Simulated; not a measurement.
# Ca4Si4Zn4, LDA: a self-consistent calculation at fixed positions

Program: an electronic-structure code (development build), plane waves with its own PAW datasets. The cell is a known structure type with other elements put in, then strained and with its atoms displaced. It was generated, and needn't be a real material.

## Input

Lengths are in Å, energies in eV and positions fractional. Keys for the starting density, mixing and convergence are left out.

```yaml
crystal:
  lattice:
    - [7.555276, 0.036297, -0.010283]
    - [0.021512, 4.371185, 0.00612]
    - [-0.011459, 0.011507, 8.321732]
  atoms:
    - { symbol: Ca, position: [0.012562, 0.235731, 0.683272] }
    - { symbol: Ca, position: [0.48151, 0.766685, 0.175671] }
    - { symbol: Ca, position: [0.519137, 0.234426, 0.829984] }
    - { symbol: Ca, position: [0.989106, 0.750765, 0.318296] }
    - { symbol: Si, position: [0.270144, 0.251629, 0.389336] }
    - { symbol: Si, position: [0.224697, 0.762717, 0.880624] }
    - { symbol: Si, position: [0.764386, 0.245672, 0.119033] }
    - { symbol: Si, position: [0.747681, 0.743732, 0.612111] }
    - { symbol: Zn, position: [0.143811, 0.252383, 0.067232] }
    - { symbol: Zn, position: [0.355056, 0.749584, 0.553957] }
    - { symbol: Zn, position: [0.645531, 0.243556, 0.42929] }
    - { symbol: Zn, position: [0.863393, 0.764213, 0.945947] }
kpoints:
  mp_grid: { grid: [3, 4, 2], shift: [0.0, 0.0, 0.5] }
magnetization:
  spin_polarized: false
scf:
  occupations: { method: fermi_dirac }
  lower_state_search: "off"
hamiltonian:
  pseudopotentials: { kind: paw }
  xc: lda
basis:
  ecutwfc: 420
```

## Result

- Free energy: -22513.4276 eV per cell, -1876.1190 eV per atom (its zero depends on the PAW datasets)
- Energy extrapolated to zero smearing: -22513.3675 eV per cell
- Valence electrons: 104
- k-points at the start of the run: 12
- Spin: not polarised

Electrons near each atom are the smooth valence density's integral over a sphere (radii in Å: Ca 1.40, Si 1.40, Zn 1.40). The spheres may overlap, only waves up to 11 Å⁻¹ are summed, and the values aren't ionic charges.

| Atom | Electrons |
|---|---|
| Ca 1 | 8.45 |
| Ca 2 | 8.43 |
| Ca 3 | 8.40 |
| Ca 4 | 8.45 |
| Si 5 | 3.11 |
| Si 6 | 3.08 |
| Si 7 | 3.11 |
| Si 8 | 3.05 |
| Zn 9 | 11.12 |
| Zn 10 | 11.11 |
| Zn 11 | 11.10 |
| Zn 12 | 11.14 |

Long-wave Fourier components of the smooth valence density, as the integral over the cell of the density times exp(-iG·r), in electrons:

| h k l | d, Å | Re | Im |
|---|---|---|---|
| 0 0 1 | 8.322 | 0.84 | -2.06 |
| 1 0 0 | 7.555 | 1.00 | -0.29 |
| 1 0 -1 | 5.601 | 11.4 | -0.39 |
| 1 0 1 | 5.586 | 11.2 | 1.13 |
| 0 1 0 | 4.371 | 3.42 | 0.00 |
| 0 0 2 | 4.161 | 11.8 | 0.64 |
| 0 1 1 | 3.874 | 5.53 | 0.26 |
| 0 1 -1 | 3.865 | -3.63 | -1.09 |
| 1 1 0 | 3.800 | 0.53 | 1.52 |
| 2 0 0 | 3.777 | 10.5 | 0.15 |
| 1 -1 0 | 3.768 | -1.39 | 0.24 |
| 1 0 -2 | 3.649 | 14.5 | 1.17 |
| 1 0 2 | 3.640 | -16.0 | -1.95 |
| 1 1 1 | 3.458 | -20.4 | 1.88 |

This state isn't known to be the ground state.
